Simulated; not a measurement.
# Ir4B2, PBE with spin-orbit coupling: a self-consistent calculation at fixed positions

Program: an electronic-structure code (development build), plane waves with its own PAW datasets. The cell is a known structure type with other elements put in, at an estimated volume. It was generated, and needn't be a real material.

## Input

Lengths are in Å, energies in eV and positions fractional. Keys for the starting density, mixing and convergence are left out.

```yaml
crystal:
  lattice:
    - [-2.70882617, 2.70882617, 2.27918013]
    - [2.70882617, -2.70882617, 2.27918013]
    - [2.70882617, 2.70882617, -2.27918013]
  atoms:
    - { symbol: Ir, position: [0.417, 0.417, 0.334], spin: 1, spin_axis: [0.60769, 0.60769, -0.5113] }
    - { symbol: Ir, position: [0.583, 0.917, 0.0], spin: 1, spin_axis: [0.60769, 0.60769, -0.5113] }
    - { symbol: Ir, position: [0.083, 0.083, 0.666], spin: 1, spin_axis: [0.60769, 0.60769, -0.5113] }
    - { symbol: Ir, position: [0.917, 0.583, 0.0], spin: 1, spin_axis: [0.60769, 0.60769, -0.5113] }
    - { symbol: B, position: [0.0, 0.5, 0.5] }
    - { symbol: B, position: [0.5, 0.0, 0.5] }
kpoints:
  mp_grid: { grid: [5, 5, 5], shift: [0.0, 0.0, 0.0] }
magnetization:
  noncollinear: true
  spin_orbit: true
scf:
  occupations: { method: fermi_dirac }
hamiltonian:
  pseudopotentials: { kind: paw_fr }
  xc: pbe
basis:
  ecutwfc: 420
```

## Result

- Free energy: -48179.2260 eV per cell, -8029.8710 eV per atom (its zero depends on the PAW datasets)
- Energy extrapolated to zero smearing: -48179.1401 eV per cell
- Valence electrons: 74
- k-points at the start of the run: 39
- Spin: spinor wavefunctions, with every site's spin moment under 0.01 μB

Electrons near each atom are the smooth valence density's integral over a sphere (radii in Å: Ir 1.40, B 1.15). The spheres may overlap, only waves up to 11 Å⁻¹ are summed, and the values aren't ionic charges.

| Atom | Electrons |
|---|---|
| Ir 1 | 16.40 |
| Ir 2 | 16.40 |
| Ir 3 | 16.40 |
| Ir 4 | 16.40 |
| B 5 | 3.08 |
| B 6 | 3.08 |

Long-wave Fourier components of the smooth valence density, as its integral over the cell times exp(-iG·r), in electrons:

| h k l | d, Å | Re | Im |
|---|---|---|---|
| 0 0 1 | 3.831 | 8.34 | 0.00 |
| 1 -1 0 | 3.831 | 8.34 | 0.00 |
| 1 -1 1 | 2.709 | -15.8 | 0.00 |
| 1 -1 -1 | 2.709 | -15.8 | 0.00 |
| 1 1 -1 | 2.279 | -26.9 | 0.00 |
| 0 1 1 | 2.139 | 0.00 | 19.2 |
| 0 1 -2 | 2.139 | 0.00 | 19.2 |
| 1 0 1 | 2.139 | 0.00 | 19.2 |
| 1 0 -2 | 2.139 | 0.00 | 19.2 |
| 1 -2 0 | 2.139 | 0.00 | 19.2 |
| 1 -2 1 | 2.139 | 0.00 | 19.2 |
| 2 -1 0 | 2.139 | 0.00 | -19.2 |
| 2 -1 -1 | 2.139 | 0.00 | -19.2 |
| 0 2 -1 | 1.959 | -6.28 | 0.00 |

This state isn't known to be the ground state.
